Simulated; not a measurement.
# Na2O8V2Ca2, a composed functional: a self-consistent calculation at fixed positions

Program: an electronic-structure code (development build), plane waves with its own PAW datasets. The cell matches entry 1542196 of the Crystallography Open Database, at 1.000 times its volume per atom.

## Input

Lengths are in Å, energies in eV and positions fractional. Keys for the starting density, mixing and convergence are left out.

```yaml
crystal:
  lattice:
    - [2.93, 4.6275, 0.0]
    - [2.93, -4.6275, 0.0]
    - [0.0, 0.0, -7.124]
  atoms:
    - { symbol: Na, position: [0.5, 0.5, 0.0] }
    - { symbol: Na, position: [0.5, 0.5, 0.5] }
    - { symbol: O, position: [0.25, 0.75, 0.44] }
    - { symbol: O, position: [0.75, 0.25, 0.94] }
    - { symbol: O, position: [0.75, 0.25, 0.56] }
    - { symbol: O, position: [0.25, 0.75, 0.06] }
    - { symbol: O, position: [0.71, 0.82, 0.75] }
    - { symbol: O, position: [0.29, 0.18, 0.25] }
    - { symbol: O, position: [0.82, 0.71, 0.25] }
    - { symbol: O, position: [0.18, 0.29, 0.75] }
    - { symbol: V, position: [0.848, 0.152, 0.75] }
    - { symbol: V, position: [0.152, 0.848, 0.25] }
    - { symbol: Ca, position: [0.17, 0.83, 0.75] }
    - { symbol: Ca, position: [0.83, 0.17, 0.25] }
kpoints:
  mp_grid: { grid: [4, 4, 3], shift: [0.0, 0.0, 0.0] }
magnetization:
  spin_polarized: false
scf:
  occupations: { method: gaussian, width: 0.1486 }
  lower_state_search: "off"
hamiltonian:
  pseudopotentials: { kind: paw }
  xc: { exchange: b88, correlation: lda }
basis:
  ecutwfc: 420
```

## Result

- Free energy: -17198.9970 eV per cell, -1228.4998 eV per atom (its zero depends on the PAW datasets)
- Energy extrapolated to zero smearing: -17198.9970 eV per cell
- Valence electrons: 112
- k-points at the start of the run: 14
- Spin: not polarised

Electrons near each atom are the smooth valence density's integral over a sphere (radii in Å: Na 1.40, O 0.95, V 1.40, Ca 1.40). The spheres may overlap, only waves up to 11 Å⁻¹ are summed, and the values aren't ionic charges.

| Atom | Electrons |
|---|---|
| Na 1 | 8.39 |
| Na 2 | 8.39 |
| O 3 | 5.84 |
| O 4 | 5.84 |
| O 5 | 5.84 |
| O 6 | 5.84 |
| O 7 | 5.82 |
| O 8 | 5.82 |
| O 9 | 5.82 |
| O 10 | 5.82 |
| V 11 | 16.12 |
| V 12 | 16.12 |
| Ca 13 | 8.42 |
| Ca 14 | 8.42 |

Long-wave Fourier components of the smooth valence density, as its integral over the cell times exp(-iG·r), in electrons:

| h k l | d, Å | Re | Im |
|---|---|---|---|
| 0 1 0 | 4.951 | 5.82 | 0.00 |
| 1 0 0 | 4.951 | 5.82 | 0.00 |
| 1 -1 0 | 4.628 | -4.40 | 0.00 |
| 1 0 1 | 4.066 | -12.3 | 0.00 |
| 1 0 -1 | 4.066 | 12.3 | 0.00 |
| 0 1 1 | 4.066 | 12.3 | 0.00 |
| 0 1 -1 | 4.066 | -12.3 | 0.00 |
| 1 -1 1 | 3.881 | -19.9 | 0.00 |
| 1 -1 -1 | 3.881 | 19.9 | 0.00 |
| 0 0 2 | 3.562 | -22.0 | 0.00 |
| 1 1 0 | 2.930 | 40.8 | 0.00 |
| 1 0 2 | 2.891 | -29.4 | 0.00 |
| 1 0 -2 | 2.891 | -29.4 | 0.00 |
| 0 1 2 | 2.891 | -29.4 | 0.00 |

This state isn't known to be the ground state.
